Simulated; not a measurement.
# Si12Hf12, a composed functional: a self-consistent calculation at fixed positions

Program: an electronic-structure code (development build), plane waves with its own PAW datasets. The cell is a slab in vacuum. It was generated, and needn't be a real material.

## Input

Lengths are in Å, energies in eV and positions fractional. Keys for the starting density, mixing and convergence are left out.

```yaml
crystal:
  lattice:
    - [7.991446, 0.0, 0.0]
    - [1.717406, -6.279397, 0.0]
    - [0.0, 0.0, 25.30634927]
  atoms:
    - { symbol: Si, position: [0.034029, 0.72856, 0.33588409] }
    - { symbol: Si, position: [0.216904, 0.904354, 0.46119672] }
    - { symbol: Si, position: [0.419551, 0.284065, 0.55869729] }
    - { symbol: Si, position: [0.596791, 0.277244, 0.40719079] }
    - { symbol: Si, position: [0.748314, 0.601092, 0.51863473] }
    - { symbol: Si, position: [0.913335, 0.951702, 0.64481109] }
    - { symbol: Si, position: [0.615427, 0.947903, 0.36333102] }
    - { symbol: Si, position: [0.789108, 0.249043, 0.4796399] }
    - { symbol: Si, position: [0.912083, 0.600449, 0.5830178] }
    - { symbol: Si, position: [0.090462, 0.593491, 0.43677663] }
    - { symbol: Si, position: [0.275656, 0.891094, 0.53423294] }
    - { symbol: Si, position: [0.503498, 0.239267, 0.66411591] }
    - { symbol: Hf, position: [0.242772, 0.291221, 0.37497781] }
    - { symbol: Hf, position: [0.427333, 0.584537, 0.5002614] }
    - { symbol: Hf, position: [0.617762, 0.776809, 0.61062171] }
    - { symbol: Hf, position: [0.378096, 0.740148, 0.37267639] }
    - { symbol: Hf, position: [0.542552, 0.981827, 0.46590329] }
    - { symbol: Hf, position: [0.709467, 0.304414, 0.58287397] }
    - { symbol: Hf, position: [0.783721, 0.623197, 0.40930688] }
    - { symbol: Hf, position: [0.983569, 0.875739, 0.51241232] }
    - { symbol: Hf, position: [0.160097, 0.149923, 0.62619019] }
    - { symbol: Hf, position: [0.912056, 0.048927, 0.38497253] }
    - { symbol: Hf, position: [0.106397, 0.303012, 0.50050551] }
    - { symbol: Hf, position: [0.254805, 0.578402, 0.60787287] }
kpoints:
  mp_grid: { grid: [3, 3, 1], shift: [0.0, 0.0, 0.0] }
magnetization:
  spin_polarized: false
scf:
  occupations: { method: fermi_dirac }
  lower_state_search: "off"
hamiltonian:
  pseudopotentials: { kind: paw }
  xc: { exchange: r2scan, correlation: pbe }
efield:
  axis: 3
  dipole_correction: true
  amplitude: -0.284
basis:
  ecutwfc: 500
```

## Result

- Free energy: -196433.8356 eV per cell, -8184.7432 eV per atom (its zero depends on the PAW datasets)
- Energy extrapolated to zero smearing: -196433.6247 eV per cell
- Valence electrons: 360
- k-points at the start of the run: 5
- Spin: not polarised

Electrons near each atom are the smooth valence density's integral over a sphere (radii in Å: Si 1.40, Hf 1.40). The spheres may overlap, only waves up to 11 Å⁻¹ are summed, and the values aren't ionic charges.

| Atom | Electrons |
|---|---|
| Si 1 | 3.28 |
| Si 2 | 4.49 |
| Si 3 | 3.87 |
| Si 4 | 3.67 |
| Si 5 | 4.04 |
| Si 6 | 3.10 |
| Si 7 | 3.67 |
| Si 8 | 3.74 |
| Si 9 | 3.90 |
| Si 10 | 3.83 |
| Si 11 | 4.53 |
| Si 12 | 3.00 |
| Hf 13 | 23.71 |
| Hf 14 | 24.42 |
| Hf 15 | 23.83 |
| Hf 16 | 23.81 |
| Hf 17 | 24.01 |
| Hf 18 | 24.11 |
| Hf 19 | 24.06 |
| Hf 20 | 24.31 |
| Hf 21 | 23.70 |
| Hf 22 | 24.02 |
| Hf 23 | 24.03 |
| Hf 24 | 23.98 |

Long-wave Fourier components of the smooth valence density, as its integral over the cell times exp(-iG·r), in electrons:

| h k l | d, Å | Re | Im |
|---|---|---|---|
| 0 0 1 | 25.306 | -299 | -7.36 |
| 0 0 2 | 12.653 | 152 | 8.92 |
| 0 0 3 | 8.435 | -0.78 | -3.32 |
| 1 0 0 | 7.708 | -3.12 | -22.5 |
| 1 0 1 | 7.374 | 3.20 | 9.65 |
| 1 0 -1 | 7.374 | 1.98 | 18.8 |
| 1 0 2 | 6.583 | -4.03 | 9.43 |
| 1 0 -2 | 6.583 | 2.17 | -2.58 |
| 0 0 4 | 6.327 | -81.1 | -4.95 |
| 0 1 0 | 6.279 | 1.28 | 14.0 |
| 0 1 1 | 6.095 | 11.7 | -21.4 |
| 0 1 -1 | 6.095 | -9.77 | -4.22 |
| 1 0 3 | 5.690 | 5.02 | -17.6 |
| 1 0 -3 | 5.690 | -8.73 | -11.0 |

This state isn't known to be the ground state.
